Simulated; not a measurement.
# S2CrK, RPBE with spin-orbit coupling: a self-consistent calculation at fixed positions

Program: an electronic-structure code (development build), plane waves with its own PAW datasets. The cell is a known structure type with other elements put in, then strained and with its atoms displaced. It was generated, and needn't be a real material.

## Input

Lengths are in Å, energies in eV and positions fractional. Keys for the starting density, mixing and convergence are left out.

```yaml
crystal:
  lattice:
    - [0.020746, 3.72728, 0.014628]
    - [3.121787, -1.845672, -0.039542]
    - [-0.959819, 1.829212, -7.012621]
  atoms:
    - { symbol: S, position: [0.765797, 0.723342, 0.189955] }
    - { symbol: S, position: [0.208514, 0.275691, 0.800263] }
    - { symbol: Cr, position: [0.508616, 0.99706, 0.003684], spin: 3, spin_axis: [0.29751, -0.80557, -0.5124] }
    - { symbol: K, position: [0.981431, 0.513426, 0.49153] }
kpoints:
  mp_grid: { grid: [6, 6, 3], shift: [0.0, 0.5, 0.5] }
magnetization:
  noncollinear: true
  spin_orbit: true
scf:
  occupations: { method: fermi_dirac, width: 0.0145 }
hamiltonian:
  pseudopotentials: { kind: paw_fr }
  xc: rpbe
basis:
  ecutwfc: 420
```

## Result

- Free energy: -6739.0671 eV per cell, -1684.7668 eV per atom (its zero depends on the PAW datasets)
- Energy extrapolated to zero smearing: -6739.0671 eV per cell
- Valence electrons: 35
- k-points at the start of the run: 108
- Spin: spinor wavefunctions
- Total spin moment of the cell: about (0.9, -2.4, -1.5) μB

Electrons near each atom are the smooth valence density's integral over a sphere (radii in Å: S 1.32, Cr 1.40, K 1.40). The spheres may overlap, only waves up to 11 Å⁻¹ are summed, and the values aren't ionic charges. The spin moments are the program's own, under a smooth weight round each atom that overlaps its neighbours', so an atom can show some of a neighbour's spin and they needn't add up to the total.

| Atom | Electrons | Spin moment (x, y, z), μB |
|---|---|---|
| S 1 | 5.41 | -0.01, 0.02, 0.01 |
| S 2 | 5.35 | -0.01, 0.04, 0.02 |
| Cr 3 | 13.07 | 0.82, -2.22, -1.41 |
| K 4 | 7.93 | 0.00, 0.00, 0.00 |

Long-wave Fourier components of the smooth valence density, as its integral over the cell times exp(-iG·r), in electrons:

| h k l | d, Å | Re | Im |
|---|---|---|---|
| 0 0 1 | 7.029 | 8.54 | -0.58 |
| 0 0 2 | 3.515 | 10.6 | -0.18 |
| 1 0 0 | 3.180 | -3.30 | 1.24 |
| 1 -1 1 | 3.143 | -4.43 | 2.24 |
| 0 1 0 | 3.107 | 3.37 | 0.62 |
| 1 0 1 | 3.082 | -9.07 | 0.49 |
| 1 -1 0 | 3.066 | -9.27 | 0.07 |
| 0 1 -1 | 2.985 | 9.07 | -0.16 |
| 1 0 -1 | 2.743 | -17.3 | -0.22 |
| 0 1 1 | 2.717 | 17.1 | -0.06 |
| 1 -1 2 | 2.706 | -17.0 | -0.91 |
| 1 -1 -1 | 2.564 | -1.66 | 1.19 |
| 1 0 2 | 2.563 | -2.27 | 2.07 |
| 0 1 -2 | 2.490 | 2.30 | 1.42 |

This state isn't known to be the ground state.
